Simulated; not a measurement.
# TlW, PBE: a self-consistent calculation at fixed positions

Program: an electronic-structure code (development build), plane waves with its own PAW datasets. The cell is a known structure type with other elements put in, then strained and with its atoms displaced. It was generated, and needn't be a real material.

## Input

Lengths are in Å, energies in eV and positions fractional. Keys for the starting density, mixing and convergence are left out.

```yaml
crystal:
  lattice:
    - [3.506997, 0.034972, -0.065855]
    - [0.034972, 3.645003, 0.053192]
    - [-0.065855, 0.053192, 3.494234]
  atoms:
    - { symbol: Tl, position: [0.019662, 0.036741, 0.072598] }
    - { symbol: W, position: [0.512544, 0.531791, 0.540408] }
kpoints:
  mp_grid: { grid: [5, 5, 5], shift: [0.0, 0.0, 0.5] }
magnetization:
  spin_polarized: false
scf:
  occupations: { method: fermi_dirac }
  lower_state_search: "off"
hamiltonian:
  pseudopotentials: { kind: paw }
  xc: pbe
basis:
  ecutwfc: 420
```

## Result

- Free energy: -21825.7336 eV per cell, -10912.8668 eV per atom (its zero depends on the PAW datasets)
- Energy extrapolated to zero smearing: -21825.6904 eV per cell
- Valence electrons: 27
- k-points at the start of the run: 63
- Spin: not polarised

Electrons near each atom are the smooth valence density's integral over a sphere (radii in Å: Tl 1.40, W 1.40). The spheres may overlap, only waves up to 11 Å⁻¹ are summed, and the values aren't ionic charges.

| Atom | Electrons |
|---|---|
| Tl 1 | 11.40 |
| W 2 | 11.99 |

Long-wave Fourier components of the smooth valence density, as its integral over the cell times exp(-iG·r), in electrons:

| h k l | d, Å | Re | Im |
|---|---|---|---|
| 0 1 0 | 3.643 | -0.57 | -0.15 |
| 1 0 0 | 3.505 | -0.52 | -0.32 |
| 0 0 1 | 3.491 | -1.01 | -1.41 |
| 0 1 1 | 2.560 | 9.69 | -6.18 |
| 1 1 0 | 2.552 | 10.9 | -3.57 |
| 1 0 -1 | 2.522 | 10.9 | 2.82 |
| 1 -1 0 | 2.500 | 11.1 | 1.27 |
| 0 1 -1 | 2.483 | 10.9 | 1.51 |
| 1 0 1 | 2.428 | 9.51 | -4.64 |
| 1 -1 -1 | 2.081 | -0.47 | 0.64 |
| 1 1 -1 | 2.067 | -0.14 | 0.51 |
| 1 1 1 | 2.054 | -0.80 | -0.80 |
| 1 -1 1 | 1.988 | -0.30 | -0.77 |
| 0 2 0 | 1.822 | 5.83 | -2.67 |

This state isn't known to be the ground state.
